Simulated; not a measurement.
# Cr3Pd3P3, a composed functional: a self-consistent calculation at fixed positions

Program: an electronic-structure code (development build), plane waves with its own PAW datasets. The cell is a known structure type with other elements put in, at an estimated volume. It was generated, and needn't be a real material.

## Input

Lengths are in Å, energies in eV and positions fractional. Keys for the starting density, mixing and convergence are left out.

```yaml
crystal:
  lattice:
    - [3.297839, 5.712021, 0.0]
    - [-3.297839, 5.712021, 0.0]
    - [0.0, 0.0, 3.553658]
  atoms:
    - { symbol: Cr, position: [0.3333, 0.3334, 0.0] }
    - { symbol: Cr, position: [0.6667, 0.6666, 0.0] }
    - { symbol: Cr, position: [0.0, 0.0, 0.5] }
    - { symbol: Pd, position: [0.2589, 0.7411, 0.0] }
    - { symbol: Pd, position: [0.7411, 0.0, 0.0] }
    - { symbol: Pd, position: [0.0, 0.2589, 0.0] }
    - { symbol: P, position: [0.5914, 0.4086, 0.5] }
    - { symbol: P, position: [0.4086, 0.0, 0.5] }
    - { symbol: P, position: [0.0, 0.5914, 0.5] }
kpoints:
  mp_grid: { grid: [3, 3, 5], shift: [0.0, 0.0, 0.5] }
magnetization:
  spin_polarized: false
scf:
  occupations: { method: cold, width: 0.0405 }
  lower_state_search: "off"
hamiltonian:
  pseudopotentials: { kind: paw }
  xc: { exchange: { b88: 0.65, rpw86: 0.35 }, correlation: lda }
basis:
  ecutwfc: 420
```

## Result

- Free energy: -33730.8381 eV per cell, -3747.8709 eV per atom (its zero depends on the PAW datasets)
- Energy extrapolated to zero smearing: -33730.8369 eV per cell
- Valence electrons: 111
- k-points at the start of the run: 12
- Spin: not polarised

Electrons near each atom are the smooth valence density's integral over a sphere (radii in Å: Cr 1.40, Pd 1.40, P 1.39). The spheres may overlap, only waves up to 11 Å⁻¹ are summed, and the values aren't ionic charges.

| Atom | Electrons |
|---|---|
| Cr 1 | 13.44 |
| Cr 2 | 13.44 |
| Cr 3 | 13.75 |
| Pd 4 | 17.52 |
| Pd 5 | 17.52 |
| Pd 6 | 17.52 |
| P 7 | 4.48 |
| P 8 | 4.47 |
| P 9 | 4.48 |

Long-wave Fourier components of the smooth valence density, as its integral over the cell times exp(-iG·r), in electrons:

| h k l | d, Å | Re | Im |
|---|---|---|---|
| 0 1 0 | 5.712 | 11.5 | 0.00 |
| 1 0 0 | 5.712 | 11.5 | 0.00 |
| 1 1 0 | 5.712 | 11.5 | 0.00 |
| 0 0 1 | 3.554 | 42.4 | 0.00 |
| 1 -1 0 | 3.298 | 13.4 | 22.0 |
| 1 2 0 | 3.298 | 13.4 | 22.0 |
| 2 1 0 | 3.298 | 13.4 | -22.0 |
| 0 1 1 | 3.017 | -7.26 | 0.00 |
| 0 1 -1 | 3.017 | -7.26 | 0.00 |
| 1 0 1 | 3.017 | -7.25 | 0.00 |
| 1 0 -1 | 3.017 | -7.25 | 0.00 |
| 1 1 1 | 3.017 | -7.25 | 0.00 |
| 1 1 -1 | 3.017 | -7.25 | 0.00 |
| 0 2 0 | 2.856 | -8.12 | 0.00 |

This state isn't known to be the ground state.
